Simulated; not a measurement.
# Co3Mo, a composed functional: a self-consistent calculation at fixed positions

Program: an electronic-structure code (development build), plane waves with its own PAW datasets. The cell is a known structure type with other elements put in, at an estimated volume. It was generated, and needn't be a real material.

## Input

Lengths are in Å, energies in eV and positions fractional. Keys for the starting density, mixing and convergence are left out.

```yaml
crystal:
  lattice:
    - [3.681422, 0.0, 0.0]
    - [0.0, 3.681422, 0.0]
    - [0.0, 0.0, 3.681422]
  atoms:
    - { symbol: Co, position: [0.0, 0.5, 0.5] }
    - { symbol: Co, position: [0.5, 0.0, 0.5] }
    - { symbol: Co, position: [0.5, 0.5, 0.0] }
    - { symbol: Mo, position: [0.0, 0.0, 0.0] }
kpoints:
  mp_grid: { grid: [3, 3, 3], shift: [0, 0, 0] }
magnetization:
  spin_polarized: false
scf:
  occupations: { method: gaussian, width: 0.0235 }
hamiltonian:
  pseudopotentials: { kind: paw }
  xc:
    exchange: pbe
    correlation: pbe
    exx: [{ coeff: 0.17, omega: 0.939 }, { coeff: 0.125 }]
basis:
  ecutwfc: 420
```

## Result

The hybrid ran on the mesh above. Its free energy and density were then corrected to a 5×5×5 mesh, by adding the change that a PBE run showed between the two meshes.

- Free energy: -20329.7319 eV per cell, -5082.4330 eV per atom (its zero depends on the PAW datasets)
- Valence electrons: 65
- k-points at the start of the run: 4
- Spin: not polarised

Electrons near each atom are the smooth valence density's integral over a sphere (radii in Å: Co 1.39, Mo 1.40). The spheres may overlap, only waves up to 11 Å⁻¹ are summed, and the values aren't ionic charges.

| Atom | Electrons |
|---|---|
| Co 1 | 16.98 |
| Co 2 | 16.98 |
| Co 3 | 16.98 |
| Mo 4 | 12.65 |

Long-wave Fourier components of the smooth valence density, as its integral over the cell times exp(-iG·r), in electrons:

| h k l | d, Å | Re | Im |
|---|---|---|---|
| 0 0 1 | 3.681 | -4.67 | 0.00 |
| 0 1 0 | 3.681 | -4.67 | 0.00 |
| 1 0 0 | 3.681 | -4.67 | 0.00 |
| 0 1 1 | 2.603 | -5.20 | 0.00 |
| 0 1 -1 | 2.603 | -5.20 | 0.00 |
| 1 0 1 | 2.603 | -5.20 | 0.00 |
| 1 0 -1 | 2.603 | -5.20 | 0.00 |
| 1 1 0 | 2.603 | -5.20 | 0.00 |
| 1 -1 0 | 2.603 | -5.20 | 0.00 |
| 1 1 1 | 2.126 | 34.8 | 0.00 |
| 1 1 -1 | 2.126 | 34.8 | 0.00 |
| 1 -1 1 | 2.126 | 34.8 | 0.00 |
| 1 -1 -1 | 2.126 | 34.8 | 0.00 |
| 0 0 2 | 1.841 | 30.2 | 0.00 |

This state isn't known to be the ground state.
